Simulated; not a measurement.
# RbBiS2, r2SCAN with spin-orbit coupling: a self-consistent calculation at fixed positions

Program: an electronic-structure code (development build), plane waves with its own PAW datasets. The cell is a known structure type with other elements put in, at an estimated volume. It was generated, and needn't be a real material.

## Input

Lengths are in Å, energies in eV and positions fractional. Keys for the starting density, mixing and convergence are left out.

```yaml
crystal:
  lattice:
    - [2.12171, 3.674904, 0.0]
    - [-2.12171, 3.674904, 0.0]
    - [0.0, -2.449936, 7.538162]
  atoms:
    - { symbol: Rb, position: [0.5, 0.5, 0.5] }
    - { symbol: Bi, position: [0.0, 0.0, 0.0] }
    - { symbol: S, position: [0.2624, 0.2624, 0.7872] }
    - { symbol: S, position: [0.7376, 0.7376, 0.2128] }
kpoints:
  mp_grid: { grid: [5, 5, 3], shift: [0.5, 0.5, 0.0] }
magnetization:
  noncollinear: true
  spin_orbit: true
scf:
  occupations: { method: fermi_dirac, width: 0.0546 }
hamiltonian:
  pseudopotentials: { kind: paw_fr }
  xc: r2scan
basis:
  ecutwfc: 500
```

## Result

- Free energy: -17465.6086 eV per cell, -4366.4022 eV per atom (its zero depends on the PAW datasets)
- Energy extrapolated to zero smearing: -17465.6086 eV per cell
- Valence electrons: 36
- k-points at the start of the run: 24
- Spin: spinor wavefunctions, with every site's spin moment under 0.01 μB

Electrons near each atom are the smooth valence density's integral over a sphere (radii in Å: Rb 1.40, Bi 1.40, S 1.32). The spheres may overlap, only waves up to 11 Å⁻¹ are summed, and the values aren't ionic charges.

| Atom | Electrons |
|---|---|
| Rb 1 | 7.49 |
| Bi 2 | 12.57 |
| S 3 | 5.23 |
| S 4 | 5.23 |

Long-wave Fourier components of the smooth valence density, as its integral over the cell times exp(-iG·r), in electrons:

| h k l | d, Å | Re | Im |
|---|---|---|---|
| 0 0 1 | 7.538 | 7.99 | 0.00 |
| 0 0 2 | 3.769 | 8.33 | 0.00 |
| 1 1 -1 | 3.627 | 3.60 | 0.00 |
| 0 1 0 | 3.627 | 3.60 | 0.00 |
| 1 0 0 | 3.627 | 3.60 | 0.00 |
| 1 1 0 | 3.495 | 7.38 | 0.00 |
| 0 1 -1 | 3.495 | 7.39 | 0.00 |
| 1 0 -1 | 3.495 | 7.39 | 0.00 |
| 1 1 -2 | 3.081 | 17.7 | 0.00 |
| 0 1 1 | 3.081 | 17.7 | 0.00 |
| 1 0 1 | 3.081 | 17.7 | 0.00 |
| 0 1 -2 | 2.852 | 1.73 | 0.00 |
| 1 0 -2 | 2.852 | 1.73 | 0.00 |
| 1 1 1 | 2.852 | 1.73 | 0.00 |

This state isn't known to be the ground state.
